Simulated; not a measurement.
# Fe2O6Ba2, PBE +U: a self-consistent calculation at fixed positions

Program: an electronic-structure code (development build), plane waves with its own PAW datasets. The cell matches entry 4124844 of the Crystallography Open Database, at 0.963 times its volume per atom.

## Input

Lengths are in Å, energies in eV and positions fractional. Keys for the starting density, mixing and convergence are left out.

```yaml
crystal:
  lattice:
    - [3.96941195, 3.96941195, 0.0]
    - [3.96941195, -3.96941195, 0.0]
    - [0.0, 0.0, 3.96941195]
  atoms:
    - { symbol: Fe, position: [0.0, 0.5, 0.5] }
    - { symbol: Fe, position: [0.5, 0.0, 0.5] }
    - { symbol: O, position: [0.0, 0.5, 0.0] }
    - { symbol: O, position: [0.5, 0.0, 0.0] }
    - { symbol: O, position: [0.25, 0.75, 0.5] }
    - { symbol: O, position: [0.75, 0.25, 0.5] }
    - { symbol: O, position: [0.25, 0.25, 0.5] }
    - { symbol: O, position: [0.75, 0.75, 0.5] }
    - { symbol: Ba, position: [0.0, 0.0, 0.0] }
    - { symbol: Ba, position: [0.5, 0.5, 0.0] }
kpoints:
  mp_grid: { grid: [3, 3, 5], shift: [0.5, 0.5, 0.0] }
magnetization:
  spin_polarized: true
scf:
  occupations: { method: cold, width: 0.106 }
hamiltonian:
  pseudopotentials: { kind: paw }
  xc: pbe
  hubbard:
    projectors: all-electron-ortho-atomic
    sites: [{ species: Fe, l: d, u_eff: 5.87 }]
basis:
  ecutwfc: 420
```

## Result

- Free energy: -24262.2816 eV per cell, -2426.2282 eV per atom (its zero depends on the PAW datasets)
- Energy extrapolated to zero smearing: -24262.2851 eV per cell
- Valence electrons: 88
- k-points at the start of the run: 23 (the crystal's symmetry wasn't imposed)
- Spin: collinear
- Total spin moment of the cell: about 8.1 μB

Electrons near each atom are the smooth valence density's integral over a sphere (radii in Å: Fe 1.40, O 0.95, Ba 1.40). The spheres may overlap, only waves up to 11 Å⁻¹ are summed, and the values aren't ionic charges. The spin moments are the program's own, from other spheres that don't overlap.

| Atom | Electrons | Spin moment, μB |
|---|---|---|
| Fe 1 | 15.95 | 3.71 |
| Fe 2 | 15.95 | 3.71 |
| O 3 | 5.65 | 0.00 |
| O 4 | 5.65 | 0.00 |
| O 5 | 5.65 | -0.02 |
| O 6 | 5.65 | -0.02 |
| O 7 | 5.65 | -0.02 |
| O 8 | 5.65 | -0.02 |
| Ba 9 | 7.46 | 0.01 |
| Ba 10 | 7.46 | 0.01 |

Long-wave Fourier components of the smooth valence density, as its integral over the cell times exp(-iG·r), in electrons:

| h k l | d, Å | Re | Im |
|---|---|---|---|
| 0 0 1 | 3.969 | -25.0 | 0.00 |
| 1 1 0 | 3.969 | -25.0 | 0.00 |
| 1 -1 0 | 3.969 | -25.0 | 0.00 |
| 0 2 0 | 2.807 | 18.7 | 0.00 |
| 1 1 1 | 2.807 | 18.7 | 0.00 |
| 1 1 -1 | 2.807 | 18.7 | 0.00 |
| 1 -1 1 | 2.807 | 18.7 | 0.00 |
| 1 -1 -1 | 2.807 | 18.7 | 0.00 |
| 2 0 0 | 2.807 | 18.7 | 0.00 |
| 0 2 1 | 2.292 | 6.30 | 0.00 |
| 0 2 -1 | 2.292 | 6.30 | 0.00 |
| 2 0 1 | 2.292 | 6.30 | 0.00 |
| 2 0 -1 | 2.292 | 6.30 | 0.00 |
| 0 0 2 | 1.985 | 36.1 | 0.00 |

This state isn't known to be the ground state.
